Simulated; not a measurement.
# Ba2Au4S4, PBE: a self-consistent calculation at fixed positions

Program: an electronic-structure code (development build), plane waves with its own PAW datasets. The cell is strained, with displaced atoms. It was generated, and needn't be a real material.

## Input

Lengths are in Å, energies in eV and positions fractional. Keys for the starting density, mixing and convergence are left out.

```yaml
crystal:
  lattice:
    - [-0.056277, 6.574354, -0.082584]
    - [6.520247, -0.056277, 0.098563]
    - [3.133363, 3.341672, -6.493574]
  atoms:
    - { symbol: Ba, position: [0.384438, 0.617342, 0.742306] }
    - { symbol: Ba, position: [0.638291, 0.385817, 0.248574] }
    - { symbol: Au, position: [0.990552, 0.494741, 0.484166] }
    - { symbol: Au, position: [0.482111, 0.010425, 0.003726] }
    - { symbol: Au, position: [0.011876, 0.022236, 0.491626] }
    - { symbol: Au, position: [0.983536, 0.019011, 0.994806] }
    - { symbol: S, position: [0.109841, 0.371914, 0.233937] }
    - { symbol: S, position: [0.376796, 0.105882, 0.744775] }
    - { symbol: S, position: [0.863281, 0.613216, 0.770272] }
    - { symbol: S, position: [0.613008, 0.899639, 0.266739] }
kpoints:
  mp_grid: { grid: [3, 3, 3], shift: [0.5, 0.5, 0.0] }
magnetization:
  spin_polarized: false
scf:
  occupations: { method: fermi_dirac, width: 0.0313 }
  lower_state_search: "off"
hamiltonian:
  pseudopotentials: { kind: paw }
  xc: pbe
basis:
  ecutwfc: 420
```

## Result

- Free energy: -68113.7385 eV per cell, -6811.3739 eV per atom (its zero depends on the PAW datasets)
- Energy extrapolated to zero smearing: -68113.7385 eV per cell
- Valence electrons: 120
- k-points at the start of the run: 14
- Spin: not polarised

Electrons near each atom are the smooth valence density's integral over a sphere (radii in Å: Ba 1.40, Au 1.40, S 1.32). The spheres may overlap, only waves up to 11 Å⁻¹ are summed, and the values aren't ionic charges.

| Atom | Electrons |
|---|---|
| Ba 1 | 7.32 |
| Ba 2 | 7.34 |
| Au 3 | 17.87 |
| Au 4 | 17.82 |
| Au 5 | 17.83 |
| Au 6 | 17.87 |
| S 7 | 5.58 |
| S 8 | 5.44 |
| S 9 | 5.29 |
| S 10 | 5.42 |

Long-wave Fourier components of the smooth valence density, as its integral over the cell times exp(-iG·r), in electrons:

| h k l | d, Å | Re | Im |
|---|---|---|---|
| 0 0 1 | 6.498 | 0.28 | -2.41 |
| 1 0 1 | 5.924 | -21.6 | -2.39 |
| 0 1 0 | 5.897 | 23.0 | -6.28 |
| 1 0 0 | 5.807 | 23.0 | 0.71 |
| 0 1 1 | 5.757 | 21.5 | -0.01 |
| 1 -1 0 | 4.667 | -1.54 | 1.12 |
| 1 1 1 | 4.590 | -0.57 | 5.17 |
| 1 -1 1 | 3.863 | 4.37 | 2.11 |
| 1 1 0 | 3.755 | -4.86 | -6.93 |
| 1 1 2 | 3.742 | 4.77 | -4.27 |
| 1 -1 -1 | 3.722 | -4.39 | -3.13 |
| 1 0 2 | 3.659 | 31.1 | 4.65 |
| 0 1 -1 | 3.659 | 32.9 | -0.98 |
| 1 0 -1 | 3.576 | -31.7 | 2.25 |

This state isn't known to be the ground state.
